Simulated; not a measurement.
# Cr2Sb2, a composed functional +U: a self-consistent calculation at fixed positions

Program: an electronic-structure code (development build), plane waves with its own PAW datasets. The cell matches entry 9008889 of the Crystallography Open Database, at 1.042 times its volume per atom.

## Input

Lengths are in Å, energies in eV and positions fractional. Keys for the starting density, mixing and convergence are left out.

```yaml
crystal:
  lattice:
    - [2.082716, 3.607368, 0.0]
    - [-2.082716, 3.607368, 0.0]
    - [0.0, 0.0, 5.516054]
  atoms:
    - { symbol: Cr, position: [0.0, 0.0, 0.0] }
    - { symbol: Cr, position: [0.0, 0.0, 0.5] }
    - { symbol: Sb, position: [0.33333, 0.33334, 0.25] }
    - { symbol: Sb, position: [0.66666, 0.66667, 0.75] }
kpoints:
  mp_grid: { grid: [5, 5, 3], shift: [0.0, 0.0, 0.0] }
magnetization:
  spin_polarized: false
scf:
  occupations: { method: fermi_dirac, width: 0.0346 }
  lower_state_search: "off"
hamiltonian:
  pseudopotentials: { kind: paw }
  xc:
    exchange: { pbe: { weight: 1.0, kappa: 1.058, mu: 0.2018 } }
    correlation: { pbe: { weight: 1.0, beta: 0.0881 } }
  hubbard:
    projectors: all-electron-ortho-atomic
    sites: [{ species: Cr, l: d, u_eff: 6.25 }]
basis:
  ecutwfc: 420
```

## Result

- Free energy: -19655.4801 eV per cell, -4913.8700 eV per atom (its zero depends on the PAW datasets)
- Energy extrapolated to zero smearing: -19655.4665 eV per cell
- Valence electrons: 58
- k-points at the start of the run: 10
- Spin: not polarised

Electrons near each atom are the smooth valence density's integral over a sphere (radii in Å: Cr 1.40, Sb 1.40). The spheres may overlap, only waves up to 11 Å⁻¹ are summed, and the values aren't ionic charges.

| Atom | Electrons |
|---|---|
| Cr 1 | 13.35 |
| Cr 2 | 13.35 |
| Sb 3 | 13.11 |
| Sb 4 | 13.11 |

Eigenvalues of the Hubbard occupation matrices (for one spin):

- Cr 1 3d: 0.15 0.15 0.74 0.82 0.82
- Cr 2 3d: 0.15 0.15 0.74 0.82 0.82

Long-wave Fourier components of the smooth valence density, as its integral over the cell times exp(-iG·r), in electrons:

| h k l | d, Å | Re | Im |
|---|---|---|---|
| 0 1 0 | 3.607 | 10.8 | 0.00 |
| 1 0 0 | 3.607 | 10.8 | 0.00 |
| 1 1 0 | 3.607 | 10.8 | 0.00 |
| 1 0 1 | 3.019 | -15.3 | 0.00 |
| 1 0 -1 | 3.019 | 15.3 | 0.00 |
| 0 1 1 | 3.019 | -15.3 | 0.00 |
| 0 1 -1 | 3.019 | 15.3 | 0.00 |
| 1 1 1 | 3.019 | 15.3 | 0.00 |
| 1 1 -1 | 3.019 | -15.3 | 0.00 |
| 0 0 2 | 2.758 | 1.28 | 0.00 |
| 1 0 2 | 2.191 | 21.1 | 0.00 |
| 1 0 -2 | 2.191 | 21.1 | 0.00 |
| 0 1 2 | 2.191 | 21.1 | 0.00 |
| 0 1 -2 | 2.191 | 21.1 | 0.00 |

A later search on this cell and these settings reached a lower state, so the state above isn't the ground state.
